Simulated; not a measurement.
# CuCrS2, r2SCAN: a self-consistent calculation at fixed positions

Program: an electronic-structure code (development build), plane waves with its own PAW datasets. The cell matches entry 9012113 of the Crystallography Open Database, at 0.974 times its volume per atom.

## Input

Lengths are in Å, energies in eV and positions fractional. Keys for the starting density, mixing and convergence are left out.

```yaml
crystal:
  lattice:
    - [1.72550484, 0.99622477, 6.17828081]
    - [-1.72550484, 0.99622477, 6.17828081]
    - [0.0, -1.99243963, 6.17828081]
  atoms:
    - { symbol: Cu, position: [0.1481, 0.1481, 0.1481] }
    - { symbol: Cr, position: [0.0, 0.0, 0.0] }
    - { symbol: S, position: [0.2657, 0.2657, 0.2657] }
    - { symbol: S, position: [0.7425, 0.7425, 0.7425] }
kpoints:
  mp_grid: { grid: [6, 6, 6], shift: [0.0, 0.0, 0.0] }
magnetization:
  spin_polarized: false
scf:
  occupations: { method: methfessel_paxton, width: 0.1585 }
  lower_state_search: "off"
hamiltonian:
  pseudopotentials: { kind: paw }
  xc: r2scan
basis:
  ecutwfc: 500
```

## Result

- Free energy: -11826.7712 eV per cell, -2956.6928 eV per atom (its zero depends on the PAW datasets)
- Energy extrapolated to zero smearing: -11826.7678 eV per cell
- Valence electrons: 45
- k-points at the start of the run: 32
- Spin: not polarised

Electrons near each atom are the smooth valence density's integral over a sphere (radii in Å: Cu 1.40, Cr 1.40, S 1.32). The spheres may overlap, only waves up to 11 Å⁻¹ are summed, and the values aren't ionic charges.

| Atom | Electrons |
|---|---|
| Cu 1 | 18.66 |
| Cr 2 | 13.51 |
| S 3 | 5.56 |
| S 4 | 5.57 |

Long-wave Fourier components of the smooth valence density, as its integral over the cell times exp(-iG·r), in electrons:

| h k l | d, Å | Re | Im |
|---|---|---|---|
| 1 1 1 | 6.178 | -1.96 | -6.18 |
| 2 2 2 | 3.089 | 15.9 | 10.3 |
| 0 0 1 | 2.951 | 17.5 | -11.6 |
| 0 1 0 | 2.951 | 17.5 | -11.6 |
| 1 0 0 | 2.951 | 17.5 | -11.6 |
| 1 1 0 | 2.844 | 0.26 | -13.4 |
| 1 0 1 | 2.844 | 0.26 | -13.4 |
| 0 1 1 | 2.844 | 0.26 | -13.4 |
| 1 1 2 | 2.512 | 0.45 | 6.95 |
| 2 1 1 | 2.512 | 0.45 | 6.95 |
| 1 2 1 | 2.512 | 0.45 | 6.95 |
| 2 2 1 | 2.327 | 5.87 | 12.8 |
| 1 2 2 | 2.327 | 5.87 | 12.8 |
| 2 1 2 | 2.327 | 5.87 | 12.8 |

This state isn't known to be the ground state.
